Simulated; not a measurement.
# OsO6NiBa2, PBE +U: a self-consistent calculation at fixed positions

Program: an electronic-structure code (development build), plane waves with its own PAW datasets. The cell is a known structure type with other elements put in, then strained and with its atoms displaced. It was generated, and needn't be a real material.

## Input

Lengths are in Å, energies in eV and positions fractional. Keys for the starting density, mixing and convergence are left out.

```yaml
crystal:
  lattice:
    - [-0.16846, 4.088683, 3.979842]
    - [3.855141, 0.004521, 3.806861]
    - [3.989666, 4.050228, -0.130005]
  atoms:
    - { symbol: Os, position: [0.990987, 0.012878, 0.012837] }
    - { symbol: O, position: [0.718834, 0.246287, 0.301278] }
    - { symbol: O, position: [0.269421, 0.760608, 0.259053] }
    - { symbol: O, position: [0.267308, 0.70905, 0.733431] }
    - { symbol: O, position: [0.728519, 0.242446, 0.751216] }
    - { symbol: O, position: [0.243803, 0.275196, 0.716872] }
    - { symbol: O, position: [0.739417, 0.741379, 0.258298] }
    - { symbol: Ni, position: [0.501716, 0.489789, 0.500515] }
    - { symbol: Ba, position: [0.259912, 0.265113, 0.253876] }
    - { symbol: Ba, position: [0.738446, 0.749922, 0.740924] }
kpoints:
  mp_grid: { grid: [4, 4, 4], shift: [0.0, 0.0, 0.5] }
magnetization:
  spin_polarized: true
scf:
  occupations: { method: gaussian, width: 0.0118 }
hamiltonian:
  pseudopotentials: { kind: paw }
  xc: pbe
  hubbard:
    projectors: all-electron-ortho-atomic
    sites: [{ species: Os, l: d, u_eff: 1.24 }]
basis:
  ecutwfc: 420
```

## Result

- Free energy: -32526.4474 eV per cell, -3252.6447 eV per atom (its zero depends on the PAW datasets)
- Energy extrapolated to zero smearing: -32526.4474 eV per cell
- Valence electrons: 90
- k-points at the start of the run: 32
- Spin: collinear
- Total spin moment of the cell: about 4.0 μB

Electrons near each atom are the smooth valence density's integral over a sphere (radii in Å: Os 1.40, O 0.95, Ni 1.38, Ba 1.40). The spheres may overlap, only waves up to 11 Å⁻¹ are summed, and the values aren't ionic charges. The spin moments are the program's own, from other spheres that don't overlap.

| Atom | Electrons | Spin moment, μB |
|---|---|---|
| Os 1 | 14.62 | 1.36 |
| O 2 | 5.70 | 0.14 |
| O 3 | 5.62 | 0.16 |
| O 4 | 5.62 | 0.08 |
| O 5 | 5.63 | 0.15 |
| O 6 | 5.66 | 0.17 |
| O 7 | 5.64 | 0.18 |
| Ni 8 | 19.00 | 0.91 |
| Ba 9 | 7.46 | 0.01 |
| Ba 10 | 7.45 | 0.01 |

Eigenvalues of the Hubbard occupation matrices (spin up; spin down):

- Os 1 5d: 0.51 0.56 0.94 0.97 0.99; 0.36 0.38 0.43 0.44 0.47

Long-wave Fourier components of the smooth valence density, as its integral over the cell times exp(-iG·r), in electrons:

| h k l | d, Å | Re | Im |
|---|---|---|---|
| 1 0 0 | 4.777 | -7.43 | 0.75 |
| 0 0 1 | 4.717 | -7.89 | -0.76 |
| 1 1 1 | 4.513 | -5.71 | -2.06 |
| 0 1 0 | 4.505 | -5.84 | -2.00 |
| 1 0 1 | 4.067 | 25.8 | 0.22 |
| 0 1 1 | 3.998 | 26.1 | -1.04 |
| 1 1 0 | 3.950 | 25.5 | 2.80 |
| 1 0 -1 | 2.923 | 20.2 | 0.32 |
| 1 -1 0 | 2.862 | 19.2 | 2.09 |
| 2 1 1 | 2.848 | 19.3 | 0.09 |
| 1 1 2 | 2.840 | 19.3 | 1.17 |
| 0 1 -1 | 2.819 | 18.7 | 3.50 |
| 1 2 1 | 2.709 | 17.8 | -2.73 |
| 2 0 1 | 2.472 | -1.98 | 0.69 |

This state isn't known to be the ground state.
